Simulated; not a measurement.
# F6RbBi, PBE: a self-consistent calculation at fixed positions

Program: an electronic-structure code (development build), plane waves with its own PAW datasets. The cell is a crystal's, with a point defect. It was generated, and needn't be a real material.

## Input

Lengths are in Å, energies in eV and positions fractional. Keys for the starting density, mixing and convergence are left out.

```yaml
crystal:
  lattice:
    - [3.711971, 2.108904, 2.573967]
    - [-3.678369, 2.073049, 2.55505]
    - [-0.014251, -4.331731, 2.691301]
  atoms:
    - { symbol: F, position: [0.017581, 0.988903, 0.978224] }
    - { symbol: Rb, position: [0.502307, 0.507549, 0.484865] }
    - { symbol: F, position: [0.727081, 0.788568, 0.110282] }
    - { symbol: F, position: [0.08674, 0.719553, 0.774707] }
    - { symbol: Bi, position: [0.806875, 0.106713, 0.73348] }
    - { symbol: F, position: [0.300212, 0.219225, 0.916622] }
    - { symbol: F, position: [0.8922, 0.279678, 0.215276] }
    - { symbol: F, position: [0.174243, 0.905898, 0.299428] }
kpoints:
  mp_grid: { grid: [4, 4, 4], shift: [0.0, 0.5, 0.5] }
magnetization:
  spin_polarized: false
scf:
  occupations: { method: fermi_dirac }
  lower_state_search: "off"
hamiltonian:
  pseudopotentials: { kind: paw }
  xc: pbe
total_charge: 1
basis:
  ecutwfc: 420
```

## Result

- Free energy: -20504.8640 eV per cell, -2563.1080 eV per atom (its zero depends on the PAW datasets)
- Energy extrapolated to zero smearing: -20504.6778 eV per cell
- Valence electrons: 65
- k-points at the start of the run: 32
- Spin: not polarised

Electrons near each atom are the smooth valence density's integral over a sphere (radii in Å: F 0.96, Rb 1.40, Bi 1.40). The spheres may overlap, only waves up to 11 Å⁻¹ are summed, and the values aren't ionic charges.

| Atom | Electrons |
|---|---|
| F 1 | 6.83 |
| Rb 2 | 7.46 |
| F 3 | 6.49 |
| F 4 | 6.53 |
| Bi 5 | 12.97 |
| F 6 | 6.53 |
| F 7 | 6.53 |
| F 8 | 6.46 |

Long-wave Fourier components of the smooth valence density, as its integral over the cell times exp(-iG·r), in electrons:

| h k l | d, Å | Re | Im |
|---|---|---|---|
| 0 0 1 | 5.058 | 9.53 | 4.21 |
| 1 0 0 | 4.931 | 14.1 | 4.96 |
| 0 1 0 | 4.884 | 14.0 | -2.62 |
| 1 0 -1 | 3.719 | 9.52 | -2.02 |
| 1 -1 0 | 3.695 | 9.35 | 0.83 |
| 0 1 -1 | 3.688 | 6.19 | -4.60 |
| 1 0 1 | 3.368 | 8.60 | 1.70 |
| 0 1 1 | 3.362 | 13.2 | 1.89 |
| 1 1 0 | 3.282 | 15.6 | 2.74 |
| 1 -1 -1 | 2.990 | 10.1 | 1.13 |
| 1 -1 1 | 2.978 | 5.70 | -2.37 |
| 1 1 -1 | 2.929 | 6.97 | -1.42 |
| 1 1 1 | 2.605 | -22.5 | 3.10 |
| 0 0 2 | 2.529 | -8.23 | 2.16 |

This state isn't known to be the ground state.
